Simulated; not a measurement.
# Nd2Cu2O2S2, LDA: a self-consistent calculation at fixed positions

Program: an electronic-structure code (development build), plane waves with its own PAW datasets. The cell matches entry 1532331 of the Crystallography Open Database, at 1.031 times its volume per atom.

## Input

Lengths are in Å, energies in eV and positions fractional. Keys for the starting density, mixing and convergence are left out.

```yaml
crystal:
  lattice:
    - [3.959554, 0.0, 0.0]
    - [0.0, 3.959554, 0.0]
    - [0.0, 0.0, 8.514113]
  atoms:
    - { symbol: Nd, position: [0.25, 0.25, 0.1444] }
    - { symbol: Nd, position: [0.75, 0.75, 0.8556] }
    - { symbol: Cu, position: [0.25, 0.75, 0.5] }
    - { symbol: Cu, position: [0.75, 0.25, 0.5] }
    - { symbol: O, position: [0.25, 0.75, 0.0] }
    - { symbol: O, position: [0.75, 0.25, 0.0] }
    - { symbol: S, position: [0.25, 0.25, 0.666] }
    - { symbol: S, position: [0.75, 0.75, 0.334] }
kpoints:
  mp_grid: { grid: [5, 5, 2], shift: [0.5, 0.5, 0.5] }
magnetization:
  spin_polarized: true
  magnetic_field: 28.91
scf:
  occupations: { method: fermi_dirac, width: 0.1023 }
hamiltonian:
  pseudopotentials: { kind: paw }
  xc: lda
basis:
  ecutwfc: 420
```

## Result

- Free energy: -30259.4085 eV per cell, -3782.4261 eV per atom (its zero depends on the PAW datasets)
- Energy extrapolated to zero smearing: -30259.0355 eV per cell
- Valence electrons: 90
- k-points at the start of the run: 6
- Spin: collinear
- Total spin moment of the cell: about 6.0 μB

Electrons near each atom are the smooth valence density's integral over a sphere (radii in Å: Nd 1.40, Cu 1.40, O 0.95, S 1.32). The spheres may overlap, only waves up to 11 Å⁻¹ are summed, and the values aren't ionic charges. The spin moments are the program's own, from other spheres that don't overlap.

| Atom | Electrons | Spin moment, μB |
|---|---|---|
| Nd 1 | 11.62 | 2.94 |
| Nd 2 | 11.62 | 2.94 |
| Cu 3 | 18.59 | -0.03 |
| Cu 4 | 18.59 | -0.03 |
| O 5 | 5.67 | -0.08 |
| O 6 | 5.67 | -0.08 |
| S 7 | 5.38 | -0.04 |
| S 8 | 5.38 | -0.04 |

Long-wave Fourier components of the smooth valence density, as its integral over the cell times exp(-iG·r), in electrons:

| h k l | d, Å | Re | Im |
|---|---|---|---|
| 0 0 1 | 8.514 | -15.0 | 0.00 |
| 0 0 2 | 4.257 | 35.1 | 0.00 |
| 0 1 1 | 3.590 | -6.70 | 0.00 |
| 0 1 -1 | 3.590 | 6.70 | 0.00 |
| 1 0 1 | 3.590 | -6.70 | 0.00 |
| 1 0 -1 | 3.590 | 6.70 | 0.00 |
| 0 1 2 | 2.899 | -16.5 | 0.00 |
| 0 1 -2 | 2.899 | 16.5 | 0.00 |
| 1 0 2 | 2.899 | -16.5 | 0.00 |
| 1 0 -2 | 2.899 | 16.5 | 0.00 |
| 0 0 3 | 2.838 | -26.2 | 0.00 |
| 1 1 0 | 2.800 | 20.2 | 0.00 |
| 1 -1 0 | 2.800 | -20.2 | 0.00 |
| 1 1 1 | 2.660 | -24.0 | 0.00 |

This state isn't known to be the ground state. An open f shell has many self-consistent states, and a run often ends in a higher one.
